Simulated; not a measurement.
# Se2, HSE06: a self-consistent calculation at fixed positions

Program: an electronic-structure code (development build), plane waves with its own PAW datasets. The system is an isolated atom, molecule or cluster in a periodic box.

## Input

Lengths are in Å, energies in eV and positions fractional. Keys for the starting density, mixing and convergence are left out.

```yaml
crystal:
  lattice:
    - [11.895078, 0.0, 0.0]
    - [0.0, 11.895078, 0.0]
    - [0.0, 0.0, 11.895078]
  atoms:
    - { symbol: Se, position: [0.5, 0.5, 0.403873229], spin: 2.0 }
    - { symbol: Se, position: [0.5, 0.5, 0.596126771] }
kpoints:
  mp_grid: { grid: [1, 1, 1], shift: [0, 0, 0] }
magnetization:
  spin_polarized: true
scf:
  occupations: { method: fermi_dirac }
hamiltonian:
  pseudopotentials: { kind: paw }
  xc: hse06
basis:
  ecutwfc: 420
```

## Result

- Free energy: -10939.7274 eV per cell, -5469.8637 eV per atom (its zero depends on the PAW datasets)
- Energy extrapolated to zero smearing: -10939.7274 eV per cell
- Valence electrons: 32
- k-points at the start of the run: 1
- Spin: collinear
- Total spin moment of the cell: about 2.0 μB

Electrons near each atom are the smooth valence density's integral over a sphere (radii in Å: Se 1.40). The spheres may overlap, only waves up to 11 Å⁻¹ are summed, and the values aren't ionic charges. The spin moments are the program's own, from other spheres that don't overlap.

| Atom | Electrons | Spin moment, μB |
|---|---|---|
| Se 1 | 14.76 | 0.47 |
| Se 2 | 14.76 | 0.47 |

Long-wave Fourier components of the smooth valence density, as its integral over the cell times exp(-iG·r), in electrons:

| h k l | d, Å | Re | Im |
|---|---|---|---|
| 0 0 1 | 11.895 | -25.6 | 0.00 |
| 0 1 0 | 11.895 | -31.0 | 0.00 |
| 1 0 0 | 11.895 | -31.0 | 0.00 |
| 0 1 1 | 8.411 | 24.9 | 0.00 |
| 0 1 -1 | 8.411 | 24.9 | 0.00 |
| 1 0 1 | 8.411 | 24.9 | 0.00 |
| 1 0 -1 | 8.411 | 24.9 | 0.00 |
| 1 1 0 | 8.411 | 30.1 | 0.00 |
| 1 -1 0 | 8.411 | 30.1 | 0.00 |
| 1 1 1 | 6.868 | -24.1 | 0.00 |
| 1 1 -1 | 6.868 | -24.1 | 0.00 |
| 1 -1 1 | 6.868 | -24.1 | 0.00 |
| 1 -1 -1 | 6.868 | -24.1 | 0.00 |
| 0 0 2 | 5.947 | 10.3 | 0.00 |

This state isn't known to be the ground state.
